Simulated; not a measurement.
# Sn4Sb4, r2SCAN: a self-consistent calculation at fixed positions

Program: an electronic-structure code (development build), plane waves with its own PAW datasets. The cell is strained, with displaced atoms. It was generated, and needn't be a real material.

## Input

Lengths are in Å, energies in eV and positions fractional. Keys for the starting density, mixing and convergence are left out.

```yaml
crystal:
  lattice:
    - [-6.358093, -0.02458, 0.053428]
    - [-0.053428, -0.053078, 6.142764]
    - [3.176913, 6.284138, 2.99159]
  atoms:
    - { symbol: Sn, position: [0.962136, 0.954807, 0.933851] }
    - { symbol: Sn, position: [0.522206, 0.409475, 0.037227] }
    - { symbol: Sn, position: [0.793945, 0.773346, 0.492412] }
    - { symbol: Sn, position: [0.21813, 0.251981, 0.474727] }
    - { symbol: Sb, position: [0.791916, 0.231292, 0.478619] }
    - { symbol: Sb, position: [0.250317, 0.707929, 0.484862] }
    - { symbol: Sb, position: [0.949252, 0.567383, 0.922838] }
    - { symbol: Sb, position: [0.459896, 0.972096, 0.992247] }
kpoints:
  mp_grid: { grid: [3, 3, 3], shift: [0.5, 0.0, 0.0] }
magnetization:
  spin_polarized: false
scf:
  occupations: { method: fermi_dirac }
  lower_state_search: "off"
hamiltonian:
  pseudopotentials: { kind: paw }
  xc: r2scan
basis:
  ecutwfc: 500
```

## Result

- Free energy: -50148.4070 eV per cell, -6268.5509 eV per atom (its zero depends on the PAW datasets)
- Energy extrapolated to zero smearing: -50148.3369 eV per cell
- Valence electrons: 116
- k-points at the start of the run: 14
- Spin: not polarised

Electrons near each atom are the smooth valence density's integral over a sphere (radii in Å: Sn 1.40, Sb 1.40). The spheres may overlap, only waves up to 11 Å⁻¹ are summed, and the values aren't ionic charges.

| Atom | Electrons |
|---|---|
| Sn 1 | 12.35 |
| Sn 2 | 12.14 |
| Sn 3 | 12.23 |
| Sn 4 | 12.17 |
| Sb 5 | 13.23 |
| Sb 6 | 13.02 |
| Sb 7 | 13.29 |
| Sb 8 | 13.03 |

Long-wave Fourier components of the smooth valence density, as the integral over the cell of the density times exp(-iG·r), in electrons:

| h k l | d, Å | Re | Im |
|---|---|---|---|
| 0 0 1 | 6.298 | -2.49 | 3.33 |
| 1 0 -1 | 5.693 | -7.86 | -6.25 |
| 1 0 0 | 5.658 | 8.31 | 4.50 |
| 0 1 0 | 5.557 | 2.02 | 3.87 |
| 0 1 1 | 5.484 | -3.89 | 5.95 |
| 1 1 0 | 4.455 | -0.67 | 9.74 |
| 1 -1 -1 | 4.380 | -3.89 | -20.9 |
| 1 1 -1 | 3.667 | -3.37 | 5.83 |
| 1 -1 0 | 3.607 | -2.02 | -6.93 |
| 1 1 1 | 3.607 | -6.02 | -2.80 |
| 1 -1 -2 | 3.584 | -3.86 | 0.70 |
| 1 0 -2 | 3.516 | 2.51 | -17.4 |
| 0 1 -1 | 3.494 | 8.05 | 1.57 |
| 1 0 1 | 3.491 | -11.3 | 12.8 |

This state isn't known to be the ground state.
